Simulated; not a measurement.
# Pt4Al2Ca3, a composed functional: a self-consistent calculation at fixed positions

Program: an electronic-structure code (development build), plane waves with its own PAW datasets. The cell is a crystal's, with a point defect. It was generated, and needn't be a real material.

## Input

Lengths are in Å, energies in eV and positions fractional. Keys for the starting density, mixing and convergence are left out.

```yaml
crystal:
  lattice:
    - [4.870911, 3.161375, 0.115896]
    - [4.598383, -2.695981, 0.070362]
    - [1.394559, 0.015605, -7.340271]
  atoms:
    - { symbol: Pt, position: [0.244362, 0.028427, 0.969149] }
    - { symbol: Pt, position: [0.017453, 0.73043, 0.50837] }
    - { symbol: Pt, position: [0.769245, 0.993499, 0.973632] }
    - { symbol: Pt, position: [0.950672, 0.321977, 0.49951] }
    - { symbol: Al, position: [0.087653, 0.907848, 0.780577] }
    - { symbol: Al, position: [0.911055, 0.155124, 0.24718] }
    - { symbol: Ca, position: [0.422122, 0.198586, 0.661205] }
    - { symbol: Ca, position: [0.744782, 0.536735, 0.824559] }
    - { symbol: Ca, position: [0.507297, 0.846019, 0.379433] }
kpoints:
  mp_grid: { grid: [4, 4, 3], shift: [0.5, 0.5, 0.0] }
magnetization:
  spin_polarized: false
scf:
  occupations: { method: gaussian, width: 0.2478 }
  lower_state_search: "off"
hamiltonian:
  pseudopotentials: { kind: paw }
  xc:
    exchange: { pbe: { weight: 1.0, kappa: 1.027, mu: 0.1416 } }
    correlation: lda
basis:
  ecutwfc: 420
```

## Result

- Free energy: -56504.6891 eV per cell, -6278.2988 eV per atom (its zero depends on the PAW datasets)
- Energy extrapolated to zero smearing: -56504.6260 eV per cell
- Valence electrons: 108
- k-points at the start of the run: 24
- Spin: not polarised

Electrons near each atom are the smooth valence density's integral over a sphere (radii in Å: Pt 1.40, Al 1.40, Ca 1.40). The spheres may overlap, only waves up to 11 Å⁻¹ are summed, and the values aren't ionic charges.

| Atom | Electrons |
|---|---|
| Pt 1 | 17.24 |
| Pt 2 | 17.19 |
| Pt 3 | 17.20 |
| Pt 4 | 17.32 |
| Al 5 | 3.49 |
| Al 6 | 2.33 |
| Ca 7 | 8.69 |
| Ca 8 | 8.63 |
| Ca 9 | 8.47 |

Long-wave Fourier components of the smooth valence density, as its integral over the cell times exp(-iG·r), in electrons:

| h k l | d, Å | Re | Im |
|---|---|---|---|
| 0 0 1 | 7.366 | -7.03 | 16.0 |
| 1 0 0 | 5.174 | 19.9 | 7.33 |
| 0 1 0 | 4.743 | 22.3 | -0.31 |
| 1 1 0 | 4.653 | -11.6 | -8.38 |
| 1 0 1 | 4.407 | -18.1 | 2.25 |
| 1 1 1 | 4.270 | 4.08 | -4.35 |
| 0 1 1 | 4.175 | 33.8 | -4.55 |
| 1 0 -1 | 4.080 | -14.5 | 1.41 |
| 0 1 -1 | 3.824 | 20.4 | -1.26 |
| 0 0 2 | 3.683 | 41.2 | 14.1 |
| 1 1 -1 | 3.666 | 8.49 | 1.19 |
| 1 1 2 | 3.157 | 13.9 | 1.28 |
| 1 0 2 | 3.123 | 17.7 | -1.49 |
| 0 1 2 | 3.054 | 7.41 | 7.03 |

This state isn't known to be the ground state.
